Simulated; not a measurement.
# Ga2H2Sr, a composed functional: a self-consistent calculation at fixed positions

Program: an electronic-structure code (development build), plane waves with its own PAW datasets. The cell is strained, with displaced atoms. It was generated, and needn't be a real material.

## Input

Lengths are in Å, energies in eV and positions fractional. Keys for the starting density, mixing and convergence are left out.

```yaml
crystal:
  lattice:
    - [2.2781, 3.901023, -0.009986]
    - [-2.251901, 3.885897, 0.022985]
    - [-0.035266, 0.008027, 4.784169]
  atoms:
    - { symbol: Ga, position: [0.330125, 0.39061, 0.457188] }
    - { symbol: Ga, position: [0.706282, 0.684587, 0.509662] }
    - { symbol: H, position: [0.306488, 0.338884, 0.063758] }
    - { symbol: H, position: [0.625162, 0.67891, 0.889634] }
    - { symbol: Sr, position: [0.022554, 0.996416, 0.026833] }
kpoints:
  mp_grid: { grid: [5, 5, 4], shift: [0.5, 0.5, 0.5] }
magnetization:
  spin_polarized: false
scf:
  occupations: { method: methfessel_paxton, width: 0.0616 }
  lower_state_search: "off"
hamiltonian:
  pseudopotentials: { kind: paw }
  xc:
    exchange: { pbe: { weight: 1.0, kappa: 0.714, mu: 0.2572 } }
    correlation: pbe
basis:
  ecutwfc: 420
```

## Result

- Free energy: -11193.8615 eV per cell, -2238.7723 eV per atom (its zero depends on the PAW datasets)
- Energy extrapolated to zero smearing: -11193.8615 eV per cell
- Valence electrons: 38
- k-points at the start of the run: 50
- Spin: not polarised

Electrons near each atom are the smooth valence density's integral over a sphere (radii in Å: Ga 1.40, H 0.66, Sr 1.40). The spheres may overlap, only waves up to 11 Å⁻¹ are summed, and the values aren't ionic charges.

| Atom | Electrons |
|---|---|
| Ga 1 | 12.06 |
| Ga 2 | 12.06 |
| H 3 | 0.64 |
| H 4 | 0.64 |
| Sr 5 | 8.00 |

Long-wave Fourier components of the smooth valence density, as its integral over the cell times exp(-iG·r), in electrons:

| h k l | d, Å | Re | Im |
|---|---|---|---|
| 0 0 1 | 4.784 | -13.4 | -3.25 |
| 1 0 0 | 3.927 | -2.76 | -0.16 |
| 0 1 0 | 3.904 | -6.89 | 3.09 |
| 1 1 0 | 3.893 | -4.73 | 2.76 |
| 1 0 -1 | 3.052 | 14.1 | -1.99 |
| 0 1 1 | 3.046 | 11.8 | -1.92 |
| 1 1 1 | 3.025 | 15.9 | -4.19 |
| 1 0 1 | 3.019 | 7.25 | -1.94 |
| 1 1 -1 | 3.015 | 9.27 | -2.67 |
| 0 1 -1 | 3.003 | 17.0 | -3.56 |
| 0 0 2 | 2.392 | 18.5 | 2.19 |
| 1 -1 0 | 2.265 | 18.5 | 1.58 |
| 2 1 0 | 2.259 | 17.2 | -7.05 |
| 1 2 0 | 2.245 | 16.5 | -8.45 |

This state isn't known to be the ground state.
